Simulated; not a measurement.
# FeSn, r2SCAN: a self-consistent calculation at fixed positions

Program: an electronic-structure code (development build), plane waves with its own PAW datasets. The cell is a known structure type with other elements put in, then strained and with its atoms displaced. It was generated, and needn't be a real material.

## Input

Lengths are in Å, energies in eV and positions fractional. Keys for the starting density, mixing and convergence are left out.

```yaml
crystal:
  lattice:
    - [0.015382, 2.708733, 2.680759]
    - [2.576046, 0.059831, 2.636311]
    - [2.605699, 2.693938, 0.030177]
  atoms:
    - { symbol: Fe, position: [0.887255, 0.993647, 0.024069] }
    - { symbol: Sn, position: [0.382446, 0.485159, 0.533144] }
kpoints:
  mp_grid: { grid: [6, 6, 6], shift: [0.5, 0.5, 0.0] }
magnetization:
  spin_polarized: false
scf:
  occupations: { method: fermi_dirac }
  lower_state_search: "off"
hamiltonian:
  pseudopotentials: { kind: paw }
  xc: r2scan
basis:
  ecutwfc: 500
```

## Result

- Free energy: -10522.3470 eV per cell, -5261.1735 eV per atom (its zero depends on the PAW datasets)
- Energy extrapolated to zero smearing: -10522.2834 eV per cell
- Valence electrons: 30
- k-points at the start of the run: 108
- Spin: not polarised

Electrons near each atom are the smooth valence density's integral over a sphere (radii in Å: Fe 1.40, Sn 1.40). The spheres may overlap, only waves up to 11 Å⁻¹ are summed, and the values aren't ionic charges.

| Atom | Electrons |
|---|---|
| Fe 1 | 15.68 |
| Sn 2 | 12.42 |

Long-wave Fourier components of the smooth valence density, as the integral over the cell of the density times exp(-iG·r), in electrons:

| h k l | d, Å | Re | Im |
|---|---|---|---|
| 1 1 1 | 3.079 | 2.88 | 1.68 |
| 1 0 0 | 3.055 | 2.70 | 1.97 |
| 0 0 1 | 3.034 | 3.38 | -0.03 |
| 0 1 0 | 2.988 | 3.37 | -0.31 |
| 1 0 1 | 2.670 | 15.3 | 9.33 |
| 1 1 0 | 2.643 | 12.6 | 12.5 |
| 0 1 1 | 2.583 | 17.3 | -1.96 |
| 2 1 1 | 1.905 | 3.12 | 12.5 |
| 1 1 2 | 1.873 | 11.5 | 5.32 |
| 1 0 -1 | 1.853 | 7.83 | 9.71 |
| 0 1 -1 | 1.852 | 12.2 | 2.88 |
| 1 2 1 | 1.842 | 9.75 | 7.67 |
| 1 -1 0 | 1.841 | 9.81 | 7.61 |
| 2 1 2 | 1.623 | 1.17 | 2.63 |

This state isn't known to be the ground state. Spin polarisation was switched off, and a magnetic state may lie much lower.
